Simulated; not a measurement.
# CsSb, HSE06: a self-consistent calculation at fixed positions

Program: an electronic-structure code (development build), plane waves with its own PAW datasets. The cell is a known structure type with other elements put in, at an estimated volume. It was generated, and needn't be a real material.

## Input

Lengths are in Å, energies in eV and positions fractional. Keys for the starting density, mixing and convergence are left out.

```yaml
crystal:
  lattice:
    - [0.0, 3.361232, 3.361232]
    - [3.361232, 0.0, 3.361232]
    - [3.361232, 3.361232, 0.0]
  atoms:
    - { symbol: Cs, position: [0.0, 0.0, 0.0] }
    - { symbol: Sb, position: [0.5, 0.5, 0.5] }
kpoints:
  mp_grid: { grid: [3, 3, 3], shift: [0, 0, 0] }
magnetization:
  spin_polarized: false
scf:
  occupations: { method: cold, width: 0.1734 }
hamiltonian:
  pseudopotentials: { kind: paw }
  xc: hse06
basis:
  ecutwfc: 420
```

## Result

The hybrid ran on the mesh above. Its free energy and density were then corrected to a 5×5×5 mesh, by adding the change that a PBE run showed between the two meshes.

- Free energy: -12162.4528 eV per cell, -6081.2264 eV per atom (its zero depends on the PAW datasets)
- Valence electrons: 24
- k-points at the start of the run: 4
- Spin: not polarised

Electrons near each atom are the smooth valence density's integral over a sphere (radii in Å: Cs 1.40, Sb 1.40). The spheres may overlap, only waves up to 11 Å⁻¹ are summed, and the values aren't ionic charges.

| Atom | Electrons |
|---|---|
| Cs 1 | 6.75 |
| Sb 2 | 13.04 |

Long-wave Fourier components of the smooth valence density, as its integral over the cell times exp(-iG·r), in electrons:

| h k l | d, Å | Re | Im |
|---|---|---|---|
| 1 1 1 | 3.881 | -6.16 | 0.00 |
| 0 1 0 | 3.881 | -6.16 | 0.00 |
| 1 0 0 | 3.881 | -6.16 | 0.00 |
| 0 0 1 | 3.881 | -6.16 | 0.00 |
| 0 1 1 | 3.361 | 13.4 | 0.00 |
| 1 0 1 | 3.361 | 13.4 | 0.00 |
| 1 1 0 | 3.361 | 13.4 | 0.00 |
| 1 2 1 | 2.377 | 8.62 | 0.00 |
| 2 1 1 | 2.377 | 8.62 | 0.00 |
| 0 1 -1 | 2.377 | 8.62 | 0.00 |
| 1 0 -1 | 2.377 | 8.62 | 0.00 |
| 1 1 2 | 2.377 | 8.62 | 0.00 |
| 1 -1 0 | 2.377 | 8.62 | 0.00 |
| 0 1 2 | 2.027 | -5.25 | 0.00 |

This state isn't known to be the ground state.
